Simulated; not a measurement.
# SnMnF6, PBE with spin-orbit coupling: a self-consistent calculation at fixed positions

Program: an electronic-structure code (development build), plane waves with its own PAW datasets. The cell matches entry 1537431 of the Crystallography Open Database, at 1.008 times its volume per atom.

## Input

Lengths are in Å, energies in eV and positions fractional. Keys for the starting density, mixing and convergence are left out.

```yaml
crystal:
  lattice:
    - [2.712329, 4.697884, 0.0]
    - [-2.712329, 4.697884, 0.0]
    - [0.0, -3.131923, 4.724767]
  atoms:
    - { symbol: Sn, position: [0.0, 0.0, 0.0] }
    - { symbol: Mn, position: [0.5, 0.5, 0.5], spin: 4.5, spin_axis: [0.82393, 0.12614, -0.55247] }
    - { symbol: F, position: [0.421, 0.809, 0.249] }
    - { symbol: F, position: [0.019, 0.421, 0.249] }
    - { symbol: F, position: [0.809, 0.019, 0.249] }
    - { symbol: F, position: [0.579, 0.191, 0.751] }
    - { symbol: F, position: [0.981, 0.579, 0.751] }
    - { symbol: F, position: [0.191, 0.981, 0.751] }
kpoints:
  mp_grid: { grid: [4, 4, 4], shift: [0.0, 0.0, 0.5] }
magnetization:
  noncollinear: true
  spin_orbit: true
scf:
  occupations: { method: fermi_dirac }
hamiltonian:
  pseudopotentials: { kind: paw_fr }
  xc: pbe
basis:
  ecutwfc: 420
```

## Result

- Free energy: -14776.5542 eV per cell, -1847.0693 eV per atom (its zero depends on the PAW datasets)
- Energy extrapolated to zero smearing: -14776.5542 eV per cell
- Valence electrons: 71
- k-points at the start of the run: 32
- Spin: spinor wavefunctions
- Total spin moment of the cell: about (4.1, 0.6, -2.8) μB

Electrons near each atom are the smooth valence density's integral over a sphere (radii in Å: Sn 1.40, Mn 1.40, F 0.96). The spheres may overlap, only waves up to 11 Å⁻¹ are summed, and the values aren't ionic charges. The spin moments are the program's own, under a smooth weight round each atom that overlaps its neighbours', so an atom can show some of a neighbour's spin and they needn't add up to the total.

| Atom | Electrons | Spin moment (x, y, z), μB |
|---|---|---|
| Sn 1 | 12.43 | 0.01, 0.00, 0.00 |
| Mn 2 | 13.33 | 3.60, 0.55, -2.41 |
| F 3 | 6.67 | 0.04, 0.01, -0.03 |
| F 4 | 6.67 | 0.04, 0.01, -0.03 |
| F 5 | 6.67 | 0.04, 0.01, -0.03 |
| F 6 | 6.67 | 0.04, 0.01, -0.03 |
| F 7 | 6.67 | 0.04, 0.01, -0.03 |
| F 8 | 6.67 | 0.04, 0.01, -0.03 |

Long-wave Fourier components of the smooth valence density, as its integral over the cell times exp(-iG·r), in electrons:

| h k l | d, Å | Re | Im |
|---|---|---|---|
| 0 0 1 | 4.725 | -1.53 | 0.00 |
| 0 1 0 | 4.459 | 4.22 | 0.00 |
| 1 0 0 | 4.459 | 4.22 | 0.00 |
| 1 1 -1 | 4.459 | 4.22 | 0.00 |
| 0 1 -1 | 3.916 | 16.9 | 0.00 |
| 1 0 -1 | 3.916 | 16.9 | 0.00 |
| 1 1 0 | 3.916 | 16.9 | 0.00 |
| 0 1 1 | 2.829 | 21.1 | 0.00 |
| 1 0 1 | 2.829 | 21.1 | 0.00 |
| 1 1 -2 | 2.829 | 21.1 | 0.00 |
| 1 -1 0 | 2.712 | 3.30 | 0.00 |
| 1 2 -1 | 2.712 | 3.30 | 0.00 |
| 2 1 -1 | 2.712 | 3.30 | 0.00 |
| 0 1 -2 | 2.427 | -7.00 | 0.00 |

This state isn't known to be the ground state.
